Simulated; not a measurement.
# PtSr2Si4Al6, LDA: a self-consistent calculation at fixed positions

Program: an electronic-structure code (development build), plane waves with its own PAW datasets. The cell is a known structure type with other elements put in, at an estimated volume. It was generated, and needn't be a real material.

## Input

Lengths are in Å, energies in eV and positions fractional. Keys for the starting density, mixing and convergence are left out.

```yaml
crystal:
  lattice:
    - [4.15639, 0.0, 0.0]
    - [-2.078195, 3.599544, 0.0]
    - [-2.078195, 1.199848, 17.004585]
  atoms:
    - { symbol: Pt, position: [0.0, 0.0, 0.0] }
    - { symbol: Sr, position: [0.43357, 0.56643, 0.30081] }
    - { symbol: Sr, position: [0.56643, 0.43357, 0.69919] }
    - { symbol: Si, position: [0.13491, 0.86509, 0.40473] }
    - { symbol: Si, position: [0.86509, 0.13491, 0.59527] }
    - { symbol: Al, position: [0.68206, 0.31794, 0.04608] }
    - { symbol: Al, position: [0.31794, 0.68206, 0.95392] }
    - { symbol: Al, position: [0.81494, 0.18506, 0.44472] }
    - { symbol: Al, position: [0.18506, 0.81494, 0.55528] }
    - { symbol: Si, position: [0.73371, 0.26629, 0.20103] }
    - { symbol: Si, position: [0.26629, 0.73371, 0.79897] }
    - { symbol: Al, position: [0.04996, 0.95004, 0.14988] }
    - { symbol: Al, position: [0.95004, 0.04996, 0.85012] }
kpoints:
  mp_grid: { grid: [5, 5, 1], shift: [0.0, 0.0, 0.0] }
magnetization:
  spin_polarized: false
scf:
  occupations: { method: fermi_dirac }
  lower_state_search: "off"
hamiltonian:
  pseudopotentials: { kind: paw }
  xc: lda
basis:
  ecutwfc: 420
```

## Result

- Free energy: -24651.0469 eV per cell, -1896.2344 eV per atom (its zero depends on the PAW datasets)
- Energy extrapolated to zero smearing: -24650.9723 eV per cell
- Valence electrons: 72
- k-points at the start of the run: 9
- Spin: not polarised

Electrons near each atom are the smooth valence density's integral over a sphere (radii in Å: Pt 1.40, Sr 1.40, Si 1.40, Al 1.40). The spheres may overlap, only waves up to 11 Å⁻¹ are summed, and the values aren't ionic charges.

| Atom | Electrons |
|---|---|
| Pt 1 | 17.41 |
| Sr 2 | 8.23 |
| Sr 3 | 8.23 |
| Si 4 | 3.53 |
| Si 5 | 3.53 |
| Al 6 | 2.34 |
| Al 7 | 2.34 |
| Al 8 | 2.21 |
| Al 9 | 2.21 |
| Si 10 | 3.45 |
| Si 11 | 3.45 |
| Al 12 | 2.19 |
| Al 13 | 2.19 |

Long-wave Fourier components of the smooth valence density, as its integral over the cell times exp(-iG·r), in electrons:

| h k l | d, Å | Re | Im |
|---|---|---|---|
| 0 0 1 | 17.005 | 11.0 | 0.00 |
| 0 0 2 | 8.502 | 5.84 | 0.00 |
| 0 0 3 | 5.668 | 21.9 | 0.00 |
| 0 0 4 | 4.251 | 15.3 | 0.00 |
| 1 0 0 | 3.591 | 5.99 | 0.00 |
| 0 1 0 | 3.591 | 5.99 | 0.00 |
| 1 -1 -1 | 3.591 | 5.99 | 0.00 |
| 1 0 -1 | 3.564 | 15.3 | 0.00 |
| 0 1 1 | 3.564 | 15.3 | 0.00 |
| 1 -1 0 | 3.564 | 15.3 | 0.00 |
| 0 1 -1 | 3.464 | 11.2 | 0.00 |
| 1 0 1 | 3.464 | 11.2 | 0.00 |
| 1 -1 -2 | 3.464 | 11.2 | 0.00 |
| 0 0 5 | 3.401 | 7.99 | 0.00 |

This state isn't known to be the ground state.
